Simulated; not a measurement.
# Sb4Ti4, PBE: a self-consistent calculation at fixed positions

Program: an electronic-structure code (development build), plane waves with its own PAW datasets. The cell is a known structure type with other elements put in, then strained and with its atoms displaced. It was generated, and needn't be a real material.

## Input

Lengths are in Å, energies in eV and positions fractional. Keys for the starting density, mixing and convergence are left out.

```yaml
crystal:
  lattice:
    - [1.72912, 3.13967, 0.229133]
    - [-1.913097, 3.24589, 0.157303]
    - [0.242059, 0.751846, 13.264154]
  atoms:
    - { symbol: Sb, position: [0.995742, 0.012817, 0.010498] }
    - { symbol: Sb, position: [0.018203, 0.978686, 0.489435] }
    - { symbol: Sb, position: [0.254305, 0.341232, 0.747489] }
    - { symbol: Sb, position: [0.638702, 0.68225, 0.235778] }
    - { symbol: Ti, position: [0.352839, 0.280861, 0.126421], spin: 1, spin_axis: [-0.28639, -0.95206, 0.10756] }
    - { symbol: Ti, position: [0.686095, 0.658347, 0.64358], spin: 1, spin_axis: [0.48026, -0.72593, 0.49232] }
    - { symbol: Ti, position: [0.373558, 0.318911, 0.37999], spin: 1, spin_axis: [-0.92147, 0.06548, 0.38288] }
    - { symbol: Ti, position: [0.630848, 0.674053, 0.868961], spin: 1, spin_axis: [0.55293, 0.27607, 0.78616] }
kpoints:
  mp_grid: { grid: [6, 6, 2], shift: [0.0, 0.0, 0.5] }
magnetization:
  noncollinear: true
  spin_orbit: false
scf:
  occupations: { method: fermi_dirac }
hamiltonian:
  pseudopotentials: { kind: paw }
  xc: pbe
basis:
  ecutwfc: 420
```

## Result

- Free energy: -35935.4718 eV per cell, -4491.9340 eV per atom (its zero depends on the PAW datasets)
- Energy extrapolated to zero smearing: -35935.3583 eV per cell
- Valence electrons: 108
- k-points at the start of the run: 72
- Spin: spinor wavefunctions, with every site's spin moment under 0.01 μB

Electrons near each atom are the smooth valence density's integral over a sphere (radii in Å: Sb 1.40, Ti 1.40). The spheres may overlap, only waves up to 11 Å⁻¹ are summed, and the values aren't ionic charges.

| Atom | Electrons |
|---|---|
| Sb 1 | 13.53 |
| Sb 2 | 13.49 |
| Sb 3 | 13.74 |
| Sb 4 | 13.54 |
| Ti 5 | 11.47 |
| Ti 6 | 11.21 |
| Ti 7 | 11.14 |
| Ti 8 | 11.12 |

Long-wave Fourier components of the smooth valence density, as its integral over the cell times exp(-iG·r), in electrons:

| h k l | d, Å | Re | Im |
|---|---|---|---|
| 0 0 1 | 13.185 | 1.43 | -0.47 |
| 0 0 2 | 6.593 | -2.86 | -2.53 |
| 0 0 3 | 4.395 | -2.19 | -8.88 |
| 0 0 4 | 3.296 | 6.82 | 7.69 |
| 0 1 0 | 3.241 | -2.73 | -0.14 |
| 1 1 0 | 3.172 | -7.80 | -4.15 |
| 1 1 1 | 3.171 | 4.61 | -8.42 |
| 0 1 1 | 3.163 | -2.55 | -5.77 |
| 0 1 -1 | 3.131 | 5.12 | 4.35 |
| 1 0 0 | 3.074 | -5.70 | -1.91 |
| 1 0 1 | 3.058 | -2.81 | 6.39 |
| 1 1 -1 | 3.004 | -6.29 | 0.95 |
| 1 1 2 | 3.001 | 28.2 | 9.73 |
| 0 1 2 | 2.934 | 26.4 | -2.61 |

This state isn't known to be the ground state.
